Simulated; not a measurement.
# RbNbO3, PBE with spin-orbit coupling: a self-consistent calculation at fixed positions

Program: an electronic-structure code (development build), plane waves with its own PAW datasets. The cell matches entry 1568981 of the Crystallography Open Database, at 1.046 times its volume per atom.

## Input

Lengths are in Å, energies in eV and positions fractional. Keys for the starting density, mixing and convergence are left out.

```yaml
crystal:
  lattice:
    - [-4.051609, 0.0, 0.0]
    - [0.0, -2.954975, 2.976109]
    - [0.0, 2.954975, 2.976109]
  atoms:
    - { symbol: Rb, position: [0.0, 0.0, 0.0] }
    - { symbol: Nb, position: [0.5, 0.5206, 0.5206], spin: 1, spin_axis: [0.0, 0.70458, 0.70962] }
    - { symbol: O, position: [0.0, 0.4644, 0.4644] }
    - { symbol: O, position: [0.5, 0.9632, 0.4906] }
    - { symbol: O, position: [0.5, 0.4906, 0.9632] }
kpoints:
  mp_grid: { grid: [5, 4, 4], shift: [0.5, 0.5, 0.5] }
magnetization:
  noncollinear: true
  spin_orbit: true
scf:
  occupations: { method: fermi_dirac }
hamiltonian:
  pseudopotentials: { kind: paw_fr }
  xc: pbe
basis:
  ecutwfc: 420
```

## Result

- Free energy: -9528.2617 eV per cell, -1905.6523 eV per atom (its zero depends on the PAW datasets)
- Energy extrapolated to zero smearing: -9528.2617 eV per cell
- Valence electrons: 40
- k-points at the start of the run: 40
- Spin: spinor wavefunctions, with every site's spin moment under 0.01 μB

Electrons near each atom are the smooth valence density's integral over a sphere (radii in Å: Rb 1.40, Nb 1.40, O 0.95). The spheres may overlap, only waves up to 11 Å⁻¹ are summed, and the values aren't ionic charges.

| Atom | Electrons |
|---|---|
| Rb 1 | 7.55 |
| Nb 2 | 11.89 |
| O 3 | 5.70 |
| O 4 | 5.72 |
| O 5 | 5.72 |

Long-wave Fourier components of the smooth valence density, as its integral over the cell times exp(-iG·r), in electrons:

| h k l | d, Å | Re | Im |
|---|---|---|---|
| 0 0 1 | 4.194 | -8.08 | 0.90 |
| 0 1 0 | 4.194 | -8.08 | 0.90 |
| 1 0 0 | 4.052 | -7.99 | 0.00 |
| 0 1 1 | 2.976 | 5.93 | -2.41 |
| 0 1 -1 | 2.955 | 6.26 | 0.00 |
| 1 0 1 | 2.914 | 6.15 | -2.62 |
| 1 0 -1 | 2.914 | 6.15 | 2.62 |
| 1 1 0 | 2.914 | 6.15 | -2.62 |
| 1 -1 0 | 2.914 | 6.15 | 2.62 |
| 1 1 1 | 2.399 | 8.61 | 5.16 |
| 1 -1 -1 | 2.399 | 8.61 | -5.16 |
| 1 1 -1 | 2.388 | 8.97 | 0.00 |
| 1 -1 1 | 2.388 | 8.97 | 0.00 |
| 0 0 2 | 2.097 | 15.0 | 2.23 |

This state isn't known to be the ground state.
